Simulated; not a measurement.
# Ge, a composed functional: a self-consistent calculation at fixed positions

Program: an electronic-structure code (development build), plane waves with its own PAW datasets. The system is an isolated atom, molecule or cluster in a periodic box.

## Input

Lengths are in Å, energies in eV and positions fractional. Keys for the starting density, mixing and convergence are left out.

```yaml
crystal:
  lattice:
    - [11.373369, 0.0, 0.0]
    - [0.0, 8.532082, 0.0]
    - [0.0, 0.0, 9.142319]
  atoms:
    - { symbol: Ge, position: [0.06488, 0.740063, 0.395954] }
kpoints:
  mp_grid: { grid: [1, 1, 1], shift: [0.0, 0.0, 0.0] }
magnetization:
  spin_polarized: false
scf:
  occupations: { method: fermi_dirac }
  lower_state_search: "off"
hamiltonian:
  pseudopotentials: { kind: paw }
  xc:
    exchange: { pbe: { weight: 1.0, kappa: 1.059, mu: 0.1407 } }
    correlation: lyp
basis:
  ecutwfc: 420
```

## Result

- Free energy: -4253.8105 eV per cell, -4253.8105 eV per atom (its zero depends on the PAW datasets)
- Energy extrapolated to zero smearing: -4253.6196 eV per cell
- Valence electrons: 14
- k-points at the start of the run: 1
- Spin: not polarised

Electrons near each atom are the smooth valence density's integral over a sphere (radii in Å: Ge 1.40). The spheres may overlap, only waves up to 11 Å⁻¹ are summed, and the values aren't ionic charges.

| Atom | Electrons |
|---|---|
| Ge 1 | 12.30 |

Long-wave Fourier components of the smooth valence density, as its integral over the cell times exp(-iG·r), in electrons:

| h k l | d, Å | Re | Im |
|---|---|---|---|
| 1 0 0 | 11.373 | 12.4 | -5.35 |
| 0 0 1 | 9.142 | -10.5 | -8.04 |
| 0 1 0 | 8.532 | -0.82 | 13.1 |
| 1 0 1 | 7.126 | -12.4 | -3.11 |
| 1 0 -1 | 7.126 | -6.23 | 11.2 |
| 1 1 0 | 6.825 | 4.30 | 11.9 |
| 1 -1 0 | 6.825 | -5.75 | -11.3 |
| 0 1 1 | 6.238 | 8.20 | -9.42 |
| 0 1 -1 | 6.238 | -6.96 | -10.4 |
| 2 0 0 | 5.687 | 8.37 | -8.89 |
| 1 1 1 | 5.469 | 3.68 | -11.5 |
| 1 1 -1 | 5.469 | -10.2 | -6.55 |
| 1 -1 1 | 5.469 | -2.21 | 11.9 |
| 1 -1 -1 | 5.469 | 10.9 | 5.23 |

This state isn't known to be the ground state.
